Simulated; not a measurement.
# Ag2Sb2Ba2, a composed functional: a self-consistent calculation at fixed positions

Program: an electronic-structure code (development build), plane waves with its own PAW datasets. The cell is strained, with displaced atoms. It was generated, and needn't be a real material.

## Input

Lengths are in Å, energies in eV and positions fractional. Keys for the starting density, mixing and convergence are left out.

```yaml
crystal:
  lattice:
    - [2.508673, 4.333995, 0.028391]
    - [-2.476349, 4.315332, 0.036946]
    - [-0.016231, 0.071569, 9.414702]
  atoms:
    - { symbol: Ag, position: [0.993438, 0.998211, 0.001389] }
    - { symbol: Ag, position: [0.950754, 0.052299, 0.497479] }
    - { symbol: Sb, position: [0.357788, 0.32697, 0.746033] }
    - { symbol: Sb, position: [0.649916, 0.663096, 0.261351] }
    - { symbol: Ba, position: [0.336523, 0.344755, 0.2544] }
    - { symbol: Ba, position: [0.637847, 0.660987, 0.726749] }
kpoints:
  mp_grid: { grid: [3, 3, 1], shift: [0, 0, 0] }
magnetization:
  spin_polarized: false
scf:
  occupations: { method: fermi_dirac }
hamiltonian:
  pseudopotentials: { kind: paw }
  xc:
    exchange: pbe
    correlation: pbe
    exx: [{ coeff: 0.23, omega: 1.12 }, { coeff: 0.032 }]
basis:
  ecutwfc: 420
```

## Result

The hybrid ran on the mesh above. Its free energy and density were then corrected to a 4×4×2 mesh, by adding the change that a PBE run showed between the two meshes.

- Free energy: -40066.1175 eV per cell, -6677.6863 eV per atom (its zero depends on the PAW datasets)
- Valence electrons: 88
- k-points at the start of the run: 5
- Spin: not polarised

Electrons near each atom are the smooth valence density's integral over a sphere (radii in Å: Ag 1.40, Sb 1.40, Ba 1.40). The spheres may overlap, only waves up to 11 Å⁻¹ are summed, and the values aren't ionic charges.

| Atom | Electrons |
|---|---|
| Ag 1 | 17.85 |
| Ag 2 | 17.89 |
| Sb 3 | 13.27 |
| Sb 4 | 13.26 |
| Ba 5 | 7.57 |
| Ba 6 | 7.59 |

Long-wave Fourier components of the smooth valence density, as the integral over the cell of the density times exp(-iG·r), in electrons:

| h k l | d, Å | Re | Im |
|---|---|---|---|
| 0 0 1 | 9.414 | -2.88 | -0.51 |
| 0 0 2 | 4.707 | -3.95 | -0.12 |
| 1 0 0 | 4.333 | 9.78 | 5.16 |
| 1 1 0 | 4.324 | 17.9 | 0.20 |
| 0 1 0 | 4.305 | 12.8 | -5.04 |
| 1 1 1 | 3.952 | -9.80 | 2.20 |
| 1 0 1 | 3.943 | 10.9 | -6.19 |
| 0 1 1 | 3.931 | 12.0 | 4.44 |
| 1 0 -1 | 3.929 | -7.16 | -3.35 |
| 1 1 -1 | 3.907 | 11.1 | 1.99 |
| 0 1 -1 | 3.899 | -8.44 | 3.62 |
| 1 1 2 | 3.209 | 36.9 | 0.55 |
| 1 0 2 | 3.195 | 40.9 | 5.11 |
| 0 1 2 | 3.193 | 38.6 | -3.52 |

This state isn't known to be the ground state.
